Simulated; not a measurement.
# Na4Sr2Al8, PBE: a self-consistent calculation at fixed positions

Program: an electronic-structure code (development build), plane waves with its own PAW datasets. The cell is a known structure type with other elements put in, at an estimated volume. It was generated, and needn't be a real material.

## Input

Lengths are in Å, energies in eV and positions fractional. Keys for the starting density, mixing and convergence are left out.

```yaml
crystal:
  lattice:
    - [0.0, 6.125699, 0.0]
    - [8.689721, -3.06285, 0.0]
    - [0.417493, 0.0, -6.069372]
  atoms:
    - { symbol: Na, position: [0.1994, 0.5962, 0.1999] }
    - { symbol: Na, position: [0.6032, 0.4038, 0.3001] }
    - { symbol: Na, position: [0.8006, 0.4038, 0.8001] }
    - { symbol: Na, position: [0.3968, 0.5962, 0.6999] }
    - { symbol: Sr, position: [0.7786, 0.0, 0.75] }
    - { symbol: Sr, position: [0.2214, 0.0, 0.25] }
    - { symbol: Al, position: [0.21534, 0.8451, 0.77201] }
    - { symbol: Al, position: [0.37024, 0.1549, 0.72799] }
    - { symbol: Al, position: [0.78466, 0.1549, 0.22799] }
    - { symbol: Al, position: [0.62976, 0.8451, 0.27201] }
    - { symbol: Al, position: [0.82875, 0.69582, 0.01422] }
    - { symbol: Al, position: [0.13293, 0.30418, 0.48578] }
    - { symbol: Al, position: [0.17125, 0.30418, 0.98578] }
    - { symbol: Al, position: [0.86707, 0.69582, 0.51422] }
kpoints:
  mp_grid: { grid: [3, 2, 3], shift: [0.0, 0.5, 0.5] }
magnetization:
  spin_polarized: false
scf:
  occupations: { method: fermi_dirac }
  lower_state_search: "off"
hamiltonian:
  pseudopotentials: { kind: paw }
  xc: pbe
basis:
  ecutwfc: 420
```

## Result

- Free energy: -17332.7573 eV per cell, -1238.0541 eV per atom (its zero depends on the PAW datasets)
- Energy extrapolated to zero smearing: -17332.6156 eV per cell
- Valence electrons: 80
- k-points at the start of the run: 9
- Spin: not polarised

Electrons near each atom are the smooth valence density's integral over a sphere (radii in Å: Na 1.40, Sr 1.40, Al 1.40). The spheres may overlap, only waves up to 11 Å⁻¹ are summed, and the values aren't ionic charges.

| Atom | Electrons |
|---|---|
| Na 1 | 8.39 |
| Na 2 | 8.39 |
| Na 3 | 8.39 |
| Na 4 | 8.39 |
| Sr 5 | 8.11 |
| Sr 6 | 8.11 |
| Al 7 | 2.00 |
| Al 8 | 2.00 |
| Al 9 | 2.00 |
| Al 10 | 2.00 |
| Al 11 | 1.97 |
| Al 12 | 1.97 |
| Al 13 | 1.97 |
| Al 14 | 1.97 |

Long-wave Fourier components of the smooth valence density, as its integral over the cell times exp(-iG·r), in electrons:

| h k l | d, Å | Re | Im |
|---|---|---|---|
| 0 1 0 | 8.669 | -8.03 | 0.00 |
| 1 0 0 | 5.776 | -2.33 | 0.00 |
| 1 -1 0 | 5.776 | -2.33 | 0.00 |
| 0 2 0 | 4.335 | 17.5 | 0.00 |
| 1 -1 -1 | 4.233 | 8.05 | 0.00 |
| 1 0 1 | 4.233 | -8.05 | 0.00 |
| 1 1 0 | 4.204 | 16.3 | 0.00 |
| 1 -2 0 | 4.204 | 16.2 | 0.00 |
| 1 0 -1 | 4.137 | 17.9 | 0.00 |
| 1 -1 1 | 4.137 | -17.9 | 0.00 |
| 1 1 1 | 3.539 | -0.93 | 0.00 |
| 1 -2 -1 | 3.539 | 0.94 | 0.00 |
| 1 1 -1 | 3.378 | -4.89 | 0.00 |
| 1 -2 1 | 3.378 | 4.87 | 0.00 |

This state isn't known to be the ground state.
